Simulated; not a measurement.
# O6Se2Ag6N2, PBE: a self-consistent calculation at fixed positions

Program: an electronic-structure code (development build), plane waves with its own PAW datasets. The cell is strained, with displaced atoms. It was generated, and needn't be a real material.

## Input

Lengths are in Å, energies in eV and positions fractional. Keys for the starting density, mixing and convergence are left out.

```yaml
crystal:
  lattice:
    - [4.281356, 2.284543, 3.84486]
    - [-4.311741, 2.388174, 3.811993]
    - [0.074554, -4.923422, 3.989985]
  atoms:
    - { symbol: O, position: [0.167603, 0.137588, 0.813704] }
    - { symbol: O, position: [0.866077, 0.190501, 0.13403] }
    - { symbol: O, position: [0.132405, 0.869701, 0.146492] }
    - { symbol: O, position: [0.326169, 0.665641, 0.673703] }
    - { symbol: O, position: [0.662215, 0.676074, 0.345385] }
    - { symbol: O, position: [0.693694, 0.344564, 0.623693] }
    - { symbol: Se, position: [0.979774, 0.988539, 0.018285] }
    - { symbol: Se, position: [0.496236, 0.476809, 0.485287] }
    - { symbol: Ag, position: [0.005595, 0.866679, 0.497611] }
    - { symbol: Ag, position: [0.506823, 0.960793, 0.863087] }
    - { symbol: Ag, position: [0.870341, 0.511947, 0.037197] }
    - { symbol: Ag, position: [0.031265, 0.297839, 0.474111] }
    - { symbol: Ag, position: [0.345643, 0.480241, 0.028543] }
    - { symbol: Ag, position: [0.465705, 0.021701, 0.353774] }
    - { symbol: "N", position: [0.844652, 0.862687, 0.836206] }
    - { symbol: "N", position: [0.369215, 0.35568, 0.346286] }
kpoints:
  mp_grid: { grid: [3, 3, 3], shift: [0.5, 0.0, 0.5] }
magnetization:
  spin_polarized: false
scf:
  occupations: { method: fermi_dirac }
  lower_state_search: "off"
hamiltonian:
  pseudopotentials: { kind: paw }
  xc: pbe
basis:
  ecutwfc: 420
```

## Result

- Free energy: -60634.6020 eV per cell, -3789.6626 eV per atom (its zero depends on the PAW datasets)
- Energy extrapolated to zero smearing: -60634.5937 eV per cell
- Valence electrons: 192
- k-points at the start of the run: 14
- Spin: not polarised

Electrons near each atom are the smooth valence density's integral over a sphere (radii in Å: O 0.95, Se 1.40, Ag 1.40, N 1.02). The spheres may overlap, only waves up to 11 Å⁻¹ are summed, and the values aren't ionic charges.

| Atom | Electrons |
|---|---|
| O 1 | 5.58 |
| O 2 | 5.87 |
| O 3 | 6.11 |
| O 4 | 5.49 |
| O 5 | 5.64 |
| O 6 | 5.66 |
| Se 7 | 18.52 |
| Se 8 | 17.35 |
| Ag 9 | 17.93 |
| Ag 10 | 17.95 |
| Ag 11 | 18.00 |
| Ag 12 | 18.00 |
| Ag 13 | 17.93 |
| Ag 14 | 17.93 |
| N 15 | 4.87 |
| N 16 | 5.45 |

Long-wave Fourier components of the smooth valence density, as its integral over the cell times exp(-iG·r), in electrons:

| h k l | d, Å | Re | Im |
|---|---|---|---|
| 0 0 1 | 6.280 | -0.45 | -12.4 |
| 0 1 0 | 6.208 | 7.16 | -3.96 |
| 1 0 0 | 6.148 | 4.26 | -6.34 |
| 1 0 1 | 4.655 | 7.76 | 1.20 |
| 0 1 1 | 4.590 | -4.44 | 15.2 |
| 1 1 0 | 4.445 | 7.65 | -2.95 |
| 1 -1 0 | 4.295 | 14.9 | 0.57 |
| 0 1 -1 | 4.258 | 8.32 | 1.48 |
| 1 0 -1 | 4.171 | 7.98 | 7.55 |
| 1 1 1 | 3.879 | -6.96 | 5.53 |
| 1 -1 1 | 3.587 | -13.9 | 1.56 |
| 1 -1 -1 | 3.505 | -0.95 | 8.41 |
| 1 1 -1 | 3.420 | -6.39 | 3.02 |
| 0 0 2 | 3.140 | 53.1 | 15.9 |

This state isn't known to be the ground state.
